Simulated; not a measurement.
# O8N8Nb8, RPBE: a self-consistent calculation at fixed positions

Program: an electronic-structure code (development build), plane waves with its own PAW datasets. The cell is a slab in vacuum. It was generated, and needn't be a real material.

## Input

Lengths are in Å, energies in eV and positions fractional. Keys for the starting density, mixing and convergence are left out.

```yaml
crystal:
  lattice:
    - [7.163188, 0.0, 0.0]
    - [-0.669745, 5.001958, 0.0]
    - [0.0, 0.0, 15.04075]
  atoms:
    - { symbol: O, position: [0.37399, 0.055393, 0.014796] }
    - { symbol: O, position: [0.900591, 0.126875, 0.246998] }
    - { symbol: O, position: [0.548373, 0.002394, 0.187079] }
    - { symbol: O, position: [0.056983, 0.061711, 0.41254] }
    - { symbol: O, position: [0.715309, 0.948275, 0.027972] }
    - { symbol: O, position: [0.231528, 0.031221, 0.256624] }
    - { symbol: O, position: [0.061211, 0.100747, 0.108638] }
    - { symbol: O, position: [0.59349, 0.166544, 0.327223] }
    - { symbol: "N", position: [0.651627, 0.453312, 0.07988] }
    - { symbol: "N", position: [0.196101, 0.553443, 0.319639] }
    - { symbol: "N", position: [0.190347, 0.622676, 0.079555] }
    - { symbol: "N", position: [0.705519, 0.64058, 0.304939] }
    - { symbol: "N", position: [0.966444, 0.617246, 0.192975] }
    - { symbol: "N", position: [0.464418, 0.692945, 0.421452] }
    - { symbol: "N", position: [0.443899, 0.513599, 0.198451] }
    - { symbol: "N", position: [0.955049, 0.581735, 0.436769] }
    - { symbol: Nb, position: [0.704469, 0.388584, 0.213494], spin: 1.0 }
    - { symbol: Nb, position: [0.227472, 0.434285, 0.448805], spin: 1.0 }
    - { symbol: Nb, position: [0.453535, 0.742159, 0.079695], spin: 1.0 }
    - { symbol: Nb, position: [0.987493, 0.814984, 0.320133], spin: 1.0 }
    - { symbol: Nb, position: [0.937506, 0.707646, 0.059545], spin: 1.0 }
    - { symbol: Nb, position: [0.444805, 0.826398, 0.286945], spin: 1.0 }
    - { symbol: Nb, position: [0.143802, 0.37489, 0.19561], spin: 1.0 }
    - { symbol: Nb, position: [0.67108, 0.44906, 0.417719], spin: 1.0 }
kpoints:
  mp_grid: { grid: [3, 4, 1], shift: [0.5, 0.5, 0.0] }
magnetization:
  spin_polarized: true
scf:
  occupations: { method: fermi_dirac }
hamiltonian:
  pseudopotentials: { kind: paw }
  xc: rpbe
basis:
  ecutwfc: 420
```

## Result

- Free energy: -44115.0930 eV per cell, -1838.1289 eV per atom (its zero depends on the PAW datasets)
- Energy extrapolated to zero smearing: -44115.0116 eV per cell
- Valence electrons: 192
- k-points at the start of the run: 6
- Spin: collinear
- Total spin moment of the cell: about 0.1 μB

Electrons near each atom are the smooth valence density's integral over a sphere (radii in Å: O 0.95, N 1.02, Nb 1.40). The spheres may overlap, only waves up to 11 Å⁻¹ are summed, and the values aren't ionic charges. The spin moments are the program's own, from other spheres that don't overlap.

| Atom | Electrons | Spin moment, μB |
|---|---|---|
| O 1 | 5.41 | -0.67 |
| O 2 | 5.73 | -0.02 |
| O 3 | 5.84 | 0.00 |
| O 4 | 5.68 | -0.02 |
| O 5 | 5.52 | -0.12 |
| O 6 | 5.75 | 0.00 |
| O 7 | 5.63 | -0.08 |
| O 8 | 5.81 | 0.00 |
| N 9 | 4.75 | -0.08 |
| N 10 | 5.05 | -0.03 |
| N 11 | 5.11 | -0.05 |
| N 12 | 5.27 | 0.00 |
| N 13 | 5.22 | -0.01 |
| N 14 | 4.93 | -0.01 |
| N 15 | 5.08 | -0.02 |
| N 16 | 4.84 | -0.03 |
| Nb 17 | 12.09 | 0.00 |
| Nb 18 | 11.35 | 0.30 |
| Nb 19 | 11.77 | 0.03 |
| Nb 20 | 11.94 | 0.01 |
| Nb 21 | 11.41 | 0.01 |
| Nb 22 | 12.19 | 0.01 |
| Nb 23 | 12.11 | 0.00 |
| Nb 24 | 11.74 | 0.13 |

Long-wave Fourier components of the smooth valence density, as its integral over the cell times exp(-iG·r), in electrons:

| h k l | d, Å | Re | Im |
|---|---|---|---|
| 0 0 1 | 15.041 | 8.87 | -127 |
| 0 0 2 | 7.520 | -14.0 | -1.54 |
| 1 0 0 | 7.100 | 0.05 | -2.05 |
| 1 0 1 | 6.420 | -3.98 | 2.50 |
| 1 0 -1 | 6.420 | -4.37 | 4.34 |
| 1 0 2 | 5.163 | -1.51 | -2.83 |
| 1 0 -2 | 5.163 | 1.19 | -2.93 |
| 0 0 3 | 5.014 | 7.99 | -24.6 |
| 0 1 0 | 5.002 | -17.5 | 17.8 |
| 0 1 1 | 4.746 | 23.7 | 20.3 |
| 0 1 -1 | 4.746 | 7.31 | -0.46 |
| 1 -1 0 | 4.371 | -2.83 | -1.31 |
| 1 -1 1 | 4.198 | -7.95 | 5.11 |
| 1 -1 -1 | 4.198 | -5.92 | -3.14 |

This state isn't known to be the ground state.
